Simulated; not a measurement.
# La2Ni2F6, a composed functional: a self-consistent calculation at fixed positions

Program: an electronic-structure code (development build), plane waves with its own PAW datasets. The cell is a known structure type with other elements put in, at an estimated volume. It was generated, and needn't be a real material.

## Input

Lengths are in Å, energies in eV and positions fractional. Keys for the starting density, mixing and convergence are left out.

```yaml
crystal:
  lattice:
    - [2.90981, 1.679979, 4.664412]
    - [-2.90981, 1.679979, 4.664412]
    - [0.0, -3.359958, 4.664412]
  atoms:
    - { symbol: La, position: [0.25, 0.25, 0.25] }
    - { symbol: La, position: [0.75, 0.75, 0.75] }
    - { symbol: Ni, position: [0.0, 0.0, 0.0] }
    - { symbol: Ni, position: [0.5, 0.5, 0.5] }
    - { symbol: F, position: [0.6942, 0.8058, 0.25] }
    - { symbol: F, position: [0.25, 0.6942, 0.8058] }
    - { symbol: F, position: [0.8058, 0.25, 0.6942] }
    - { symbol: F, position: [0.3058, 0.1942, 0.75] }
    - { symbol: F, position: [0.75, 0.3058, 0.1942] }
    - { symbol: F, position: [0.1942, 0.75, 0.3058] }
kpoints:
  mp_grid: { grid: [2, 2, 2], shift: [0, 0, 0] }
magnetization:
  spin_polarized: false
scf:
  occupations: { method: fermi_dirac }
hamiltonian:
  pseudopotentials: { kind: paw }
  xc: { preset: r2scan0, exx: 0.109 }
basis:
  ecutwfc: 500
```

## Result

The hybrid ran on the mesh above. Its free energy and density were then corrected to a 4×4×4 mesh, by adding the change that an r2SCAN run showed between the two meshes.

- Free energy: -29079.0900 eV per cell, -2907.9090 eV per atom (its zero depends on the PAW datasets)
- Valence electrons: 100
- k-points at the start of the run: 4
- Spin: not polarised

Electrons near each atom are the smooth valence density's integral over a sphere (radii in Å: La 1.40, Ni 1.38, F 0.96). The spheres may overlap, only waves up to 11 Å⁻¹ are summed, and the values aren't ionic charges.

| Atom | Electrons |
|---|---|
| La 1 | 8.07 |
| La 2 | 8.07 |
| Ni 3 | 17.82 |
| Ni 4 | 17.82 |
| F 5 | 6.76 |
| F 6 | 6.76 |
| F 7 | 6.76 |
| F 8 | 6.76 |
| F 9 | 6.76 |
| F 10 | 6.76 |

Long-wave Fourier components of the smooth valence density, as its integral over the cell times exp(-iG·r), in electrons:

| h k l | d, Å | Re | Im |
|---|---|---|---|
| 1 0 1 | 4.089 | 29.7 | 0.00 |
| 0 1 1 | 4.089 | 29.7 | 0.00 |
| 1 1 0 | 4.089 | 29.7 | 0.00 |
| 1 0 -1 | 2.910 | 22.7 | 0.00 |
| 1 -1 0 | 2.910 | 22.7 | 0.00 |
| 0 1 -1 | 2.910 | 22.7 | 0.00 |
| 1 1 2 | 2.874 | 24.9 | 0.00 |
| 2 1 1 | 2.874 | 24.9 | 0.00 |
| 1 2 1 | 2.874 | 24.9 | 0.00 |
| 1 0 2 | 2.469 | 13.0 | 0.00 |
| 2 0 1 | 2.469 | -13.0 | 0.00 |
| 0 1 2 | 2.469 | -13.0 | 0.00 |
| 2 1 0 | 2.469 | 13.0 | 0.00 |
| 0 2 1 | 2.469 | 13.0 | 0.00 |

This state isn't known to be the ground state.
